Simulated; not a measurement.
# Yb2C2N6H6, r2SCAN: a self-consistent calculation at fixed positions

Program: an electronic-structure code (development build), plane waves with its own PAW datasets. The cell matches entry 4347866 of the Crystallography Open Database, at 0.981 times its volume per atom.

## Input

Lengths are in Å, energies in eV and positions fractional. Keys for the starting density, mixing and convergence are left out.

```yaml
crystal:
  lattice:
    - [2.612913, 4.525704, 0.0]
    - [-2.612923, 4.525704, 0.0]
    - [0.0, 0.0, 6.627562]
  atoms:
    - { symbol: Yb, position: [0.0, 0.0, 0.0] }
    - { symbol: Yb, position: [0.0, 0.0, 0.5] }
    - { symbol: C, position: [0.33333, 0.33334, 0.25] }
    - { symbol: C, position: [0.66667, 0.66666, 0.75] }
    - { symbol: "N", position: [0.3174, 0.0806, 0.25] }
    - { symbol: "N", position: [0.9194, 0.398, 0.75] }
    - { symbol: "N", position: [0.602, 0.3174, 0.25] }
    - { symbol: "N", position: [0.6826, 0.9194, 0.75] }
    - { symbol: "N", position: [0.0806, 0.602, 0.25] }
    - { symbol: "N", position: [0.398, 0.6826, 0.75] }
    - { symbol: H, position: [0.5294, 0.9097, 0.25] }
    - { symbol: H, position: [0.0903, 0.4391, 0.75] }
    - { symbol: H, position: [0.5609, 0.5294, 0.25] }
    - { symbol: H, position: [0.4706, 0.0903, 0.75] }
    - { symbol: H, position: [0.9097, 0.5609, 0.25] }
    - { symbol: H, position: [0.4391, 0.4706, 0.75] }
kpoints:
  mp_grid: { grid: [4, 4, 3], shift: [0.0, 0.0, 0.0] }
magnetization:
  spin_polarized: false
scf:
  occupations: { method: gaussian, width: 0.1967 }
  lower_state_search: standard
hamiltonian:
  pseudopotentials: { kind: paw }
  xc: r2scan
basis:
  ecutwfc: 500
```

## Result

- Free energy: -30528.8501 eV per cell, -1908.0531 eV per atom (its zero depends on the PAW datasets)
- Energy extrapolated to zero smearing: -30528.8360 eV per cell
- Valence electrons: 92
- k-points at the start of the run: 8
- Spin: not polarised

Electrons near each atom are the smooth valence density's integral over a sphere (radii in Å: Yb 1.40, C 1.06, N 1.02, H 0.66). The spheres may overlap, only waves up to 11 Å⁻¹ are summed, and the values aren't ionic charges.

| Atom | Electrons |
|---|---|
| Yb 1 | 22.12 |
| Yb 2 | 22.12 |
| C 3 | 5.15 |
| C 4 | 5.15 |
| N 5 | 5.43 |
| N 6 | 5.43 |
| N 7 | 5.43 |
| N 8 | 5.43 |
| N 9 | 5.43 |
| N 10 | 5.43 |
| H 11 | 0.98 |
| H 12 | 0.98 |
| H 13 | 0.98 |
| H 14 | 0.98 |
| H 15 | 0.98 |
| H 16 | 0.98 |

Long-wave Fourier components of the smooth valence density, as its integral over the cell times exp(-iG·r), in electrons:

| h k l | d, Å | Re | Im |
|---|---|---|---|
| 1 1 0 | 4.526 | 32.4 | 0.00 |
| 1 0 0 | 4.526 | 32.4 | 0.00 |
| 0 1 0 | 4.526 | 32.4 | 0.00 |
| 1 0 1 | 3.737 | -9.47 | 0.00 |
| 1 0 -1 | 3.737 | 9.47 | 0.00 |
| 1 1 1 | 3.737 | 9.47 | 0.00 |
| 1 1 -1 | 3.737 | -9.47 | 0.00 |
| 0 1 1 | 3.737 | -9.47 | 0.00 |
| 0 1 -1 | 3.737 | 9.47 | 0.00 |
| 0 0 2 | 3.314 | 4.26 | 0.00 |
| 1 1 2 | 2.674 | 35.7 | 0.00 |
| 1 1 -2 | 2.674 | 35.7 | 0.00 |
| 0 1 2 | 2.674 | 35.7 | 0.00 |
| 0 1 -2 | 2.674 | 35.7 | 0.00 |

This state isn't known to be the ground state.
